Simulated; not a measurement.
# Ca2ISe, r2SCAN: a self-consistent calculation at fixed positions

Program: an electronic-structure code (development build), plane waves with its own PAW datasets. The cell is a known structure type with other elements put in, at an estimated volume. It was generated, and needn't be a real material.

## Input

Lengths are in Å, energies in eV and positions fractional. Keys for the starting density, mixing and convergence are left out.

```yaml
crystal:
  lattice:
    - [4.373249, 0.0, 0.0]
    - [-2.186624, 3.787345, 0.0]
    - [-2.186624, 1.262448, 7.505215]
  atoms:
    - { symbol: Ca, position: [0.2297, 0.7703, 0.6891] }
    - { symbol: Ca, position: [0.7703, 0.2297, 0.3109] }
    - { symbol: I, position: [0.0, 0.0, 0.0] }
    - { symbol: Se, position: [0.5, 0.5, 0.5] }
kpoints:
  mp_grid: { grid: [5, 5, 3], shift: [0.5, 0.5, 0.5] }
magnetization:
  spin_polarized: false
scf:
  occupations: { method: fermi_dirac }
  lower_state_search: "off"
hamiltonian:
  pseudopotentials: { kind: paw }
  xc: r2scan
basis:
  ecutwfc: 500
```

## Result

- Free energy: -16656.3660 eV per cell, -4164.0915 eV per atom (its zero depends on the PAW datasets)
- Energy extrapolated to zero smearing: -16656.3324 eV per cell
- Valence electrons: 53
- k-points at the start of the run: 24
- Spin: not polarised

Electrons near each atom are the smooth valence density's integral over a sphere (radii in Å: Ca 1.40, I 1.40, Se 1.40). The spheres may overlap, only waves up to 11 Å⁻¹ are summed, and the values aren't ionic charges.

| Atom | Electrons |
|---|---|
| Ca 1 | 8.42 |
| Ca 2 | 8.42 |
| I 3 | 15.13 |
| Se 4 | 15.20 |

Long-wave Fourier components of the smooth valence density, as its integral over the cell times exp(-iG·r), in electrons:

| h k l | d, Å | Re | Im |
|---|---|---|---|
| 0 0 1 | 7.505 | -6.20 | 0.00 |
| 0 0 2 | 3.753 | 15.0 | 0.00 |
| 1 0 0 | 3.735 | 1.23 | 0.00 |
| 0 1 0 | 3.735 | 1.23 | 0.00 |
| 1 -1 -1 | 3.735 | 1.23 | 0.00 |
| 0 1 1 | 3.590 | 11.5 | 0.00 |
| 1 0 -1 | 3.590 | 11.5 | 0.00 |
| 1 -1 0 | 3.590 | 11.5 | 0.00 |
| 0 1 -1 | 3.142 | 31.9 | 0.00 |
| 1 0 1 | 3.142 | 31.9 | 0.00 |
| 1 -1 -2 | 3.142 | 31.9 | 0.00 |
| 1 -1 1 | 2.898 | 5.64 | 0.00 |
| 0 1 2 | 2.898 | 5.64 | 0.00 |
| 1 0 -2 | 2.898 | 5.64 | 0.00 |

This state isn't known to be the ground state.
